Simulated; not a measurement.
# CsCdCl4, a composed functional: a self-consistent calculation at fixed positions

Program: an electronic-structure code (development build), plane waves with its own PAW datasets. The cell is a crystal's, with a point defect. It was generated, and needn't be a real material.

## Input

Lengths are in Å, energies in eV and positions fractional. Keys for the starting density, mixing and convergence are left out.

```yaml
crystal:
  lattice:
    - [0.091697, 5.080051, 0.161101]
    - [5.314545, 0.091697, -0.062547]
    - [2.803482, 2.327377, -8.195442]
  atoms:
    - { symbol: Cs, position: [0.354169, 0.354779, 0.282592] }
    - { symbol: Cd, position: [0.997114, 0.000447, 0.00406] }
    - { symbol: Cl, position: [0.138553, 0.150375, 0.698928] }
    - { symbol: Cl, position: [0.850858, 0.853447, 0.30516] }
    - { symbol: Cl, position: [0.498115, 0.004252, 0.998547] }
    - { symbol: Cl, position: [0.004744, 0.497772, 0.997147] }
kpoints:
  mp_grid: { grid: [4, 4, 3], shift: [0.0, 0.5, 0.0] }
magnetization:
  spin_polarized: false
scf:
  occupations: { method: fermi_dirac, width: 0.0182 }
  lower_state_search: "off"
hamiltonian:
  pseudopotentials: { kind: paw }
  xc:
    exchange: { pbe: { weight: 1.0, kappa: 1.23, mu: 0.2731 } }
    correlation: pbe
basis:
  ecutwfc: 420
```

## Result

- Free energy: -18419.6600 eV per cell, -3069.9433 eV per atom (its zero depends on the PAW datasets)
- Energy extrapolated to zero smearing: -18419.6524 eV per cell
- Valence electrons: 57
- k-points at the start of the run: 24
- Spin: not polarised

Electrons near each atom are the smooth valence density's integral over a sphere (radii in Å: Cs 1.40, Cd 1.40, Cl 1.28). The spheres may overlap, only waves up to 11 Å⁻¹ are summed, and the values aren't ionic charges.

| Atom | Electrons |
|---|---|
| Cs 1 | 6.71 |
| Cd 2 | 18.67 |
| Cl 3 | 6.10 |
| Cl 4 | 6.19 |
| Cl 5 | 6.21 |
| Cl 6 | 6.20 |

Long-wave Fourier components of the smooth valence density, as its integral over the cell times exp(-iG·r), in electrons:

| h k l | d, Å | Re | Im |
|---|---|---|---|
| 0 0 1 | 8.230 | 25.8 | -7.52 |
| 0 1 1 | 5.093 | 19.3 | 3.48 |
| 0 1 0 | 5.017 | 19.8 | -4.88 |
| 1 0 0 | 4.935 | 20.0 | -4.18 |
| 1 0 1 | 4.761 | 18.7 | 3.96 |
| 0 0 2 | 4.115 | 13.2 | 1.47 |
| 0 1 2 | 3.866 | 10.2 | 1.37 |
| 1 0 -1 | 3.848 | 10.5 | -1.87 |
| 0 1 -1 | 3.768 | 10.3 | -1.67 |
| 1 1 1 | 3.736 | 19.3 | 0.16 |
| 1 0 2 | 3.611 | 9.92 | 1.28 |
| 1 -1 0 | 3.602 | 18.9 | 0.74 |
| 1 1 0 | 3.439 | 3.01 | 4.05 |
| 1 -1 -1 | 3.379 | 2.99 | 4.35 |

This state isn't known to be the ground state.
